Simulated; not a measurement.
# TiPd, revPBE: a self-consistent calculation at fixed positions

Program: an electronic-structure code (development build), plane waves with its own PAW datasets. The cell matches entry 1523469 of the Crystallography Open Database, at 1.018 times its volume per atom.

## Input

Lengths are in Å, energies in eV and positions fractional. Keys for the starting density, mixing and convergence are left out.

```yaml
crystal:
  lattice:
    - [3.198691, 0.0, 0.0]
    - [0.0, 3.198691, 0.0]
    - [0.0, 0.0, 3.198691]
  atoms:
    - { symbol: Ti, position: [0.5, 0.5, 0.5] }
    - { symbol: Pd, position: [0.0, 0.0, 0.0] }
kpoints:
  mp_grid: { grid: [6, 6, 6], shift: [0.0, 0.0, 0.0] }
magnetization:
  spin_polarized: false
scf:
  occupations: { method: fermi_dirac, width: 0.0283 }
  lower_state_search: "off"
hamiltonian:
  pseudopotentials: { kind: paw }
  xc: revpbe
basis:
  ecutwfc: 420
```

## Result

- Free energy: -9482.0524 eV per cell, -4741.0262 eV per atom (its zero depends on the PAW datasets)
- Energy extrapolated to zero smearing: -9482.0458 eV per cell
- Valence electrons: 30
- k-points at the start of the run: 20
- Spin: not polarised

Electrons near each atom are the smooth valence density's integral over a sphere (radii in Å: Ti 1.40, Pd 1.40). The spheres may overlap, only waves up to 11 Å⁻¹ are summed, and the values aren't ionic charges.

| Atom | Electrons |
|---|---|
| Ti 1 | 10.81 |
| Pd 2 | 17.40 |

Long-wave Fourier components of the smooth valence density, as its integral over the cell times exp(-iG·r), in electrons:

| h k l | d, Å | Re | Im |
|---|---|---|---|
| 0 0 1 | 3.199 | 4.62 | 0.00 |
| 0 1 0 | 3.199 | 4.62 | 0.00 |
| 1 0 0 | 3.199 | 4.62 | 0.00 |
| 0 1 1 | 2.262 | 14.3 | 0.00 |
| 0 1 -1 | 2.262 | 14.3 | 0.00 |
| 1 0 1 | 2.262 | 14.3 | 0.00 |
| 1 0 -1 | 2.262 | 14.3 | 0.00 |
| 1 1 0 | 2.262 | 14.3 | 0.00 |
| 1 -1 0 | 2.262 | 14.3 | 0.00 |
| 1 1 1 | 1.847 | 2.09 | 0.00 |
| 1 1 -1 | 1.847 | 2.09 | 0.00 |
| 1 -1 1 | 1.847 | 2.09 | 0.00 |
| 1 -1 -1 | 1.847 | 2.09 | 0.00 |
| 0 0 2 | 1.599 | 8.31 | 0.00 |

This state isn't known to be the ground state.
